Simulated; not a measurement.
# CsSbF6, r2SCAN: a self-consistent calculation at fixed positions

Program: an electronic-structure code (development build), plane waves with its own PAW datasets. The cell is strained, with displaced atoms. It was generated, and needn't be a real material.

## Input

Lengths are in Å, energies in eV and positions fractional. Keys for the starting density, mixing and convergence are left out.

```yaml
crystal:
  lattice:
    - [3.975833, 2.324285, 2.683789]
    - [-4.124539, 2.378154, 2.852572]
    - [-0.027701, -4.560527, 2.650593]
  atoms:
    - { symbol: Cs, position: [0.515324, 0.517423, 0.50684] }
    - { symbol: Sb, position: [0.012226, 0.019565, 0.990721] }
    - { symbol: F, position: [0.175202, 0.285924, 0.912089] }
    - { symbol: F, position: [0.917575, 0.205921, 0.323775] }
    - { symbol: F, position: [0.294445, 0.901433, 0.200384] }
    - { symbol: F, position: [0.780832, 0.73447, 0.107882] }
    - { symbol: F, position: [0.076362, 0.801085, 0.724075] }
    - { symbol: F, position: [0.733312, 0.097105, 0.82764] }
kpoints:
  mp_grid: { grid: [4, 4, 4], shift: [0.0, 0.0, 0.0] }
magnetization:
  spin_polarized: false
scf:
  occupations: { method: methfessel_paxton, width: 0.0854 }
  lower_state_search: "off"
hamiltonian:
  pseudopotentials: { kind: paw }
  xc: r2scan
basis:
  ecutwfc: 500
```

## Result

- Free energy: -17047.0849 eV per cell, -2130.8856 eV per atom (its zero depends on the PAW datasets)
- Energy extrapolated to zero smearing: -17047.0849 eV per cell
- Valence electrons: 66
- k-points at the start of the run: 36
- Spin: not polarised

Electrons near each atom are the smooth valence density's integral over a sphere (radii in Å: Cs 1.40, Sb 1.40, F 0.96). The spheres may overlap, only waves up to 11 Å⁻¹ are summed, and the values aren't ionic charges.

| Atom | Electrons |
|---|---|
| Cs 1 | 6.68 |
| Sb 2 | 14.61 |
| F 3 | 6.85 |
| F 4 | 6.69 |
| F 5 | 6.72 |
| F 6 | 6.70 |
| F 7 | 6.79 |
| F 8 | 6.87 |

Long-wave Fourier components of the smooth valence density, as its integral over the cell times exp(-iG·r), in electrons:

| h k l | d, Å | Re | Im |
|---|---|---|---|
| 0 1 0 | 5.475 | 18.2 | -0.61 |
| 1 0 0 | 5.245 | 19.0 | 0.80 |
| 0 0 1 | 5.191 | 17.4 | 0.26 |
| 1 -1 0 | 4.047 | 14.4 | 3.45 |
| 0 1 -1 | 4.024 | 13.6 | -0.97 |
| 1 0 -1 | 3.982 | 12.8 | -3.70 |
| 1 1 0 | 3.572 | 15.1 | -4.06 |
| 0 1 1 | 3.554 | 17.1 | -0.64 |
| 1 0 1 | 3.454 | 13.7 | 1.72 |
| 1 1 -1 | 3.221 | 11.5 | -2.40 |
| 1 -1 -1 | 3.219 | 10.8 | 0.71 |
| 1 -1 1 | 3.165 | 11.5 | 2.38 |
| 0 2 0 | 2.737 | -4.74 | -0.81 |
| 1 1 1 | 2.726 | -17.7 | 2.00 |

This state isn't known to be the ground state.
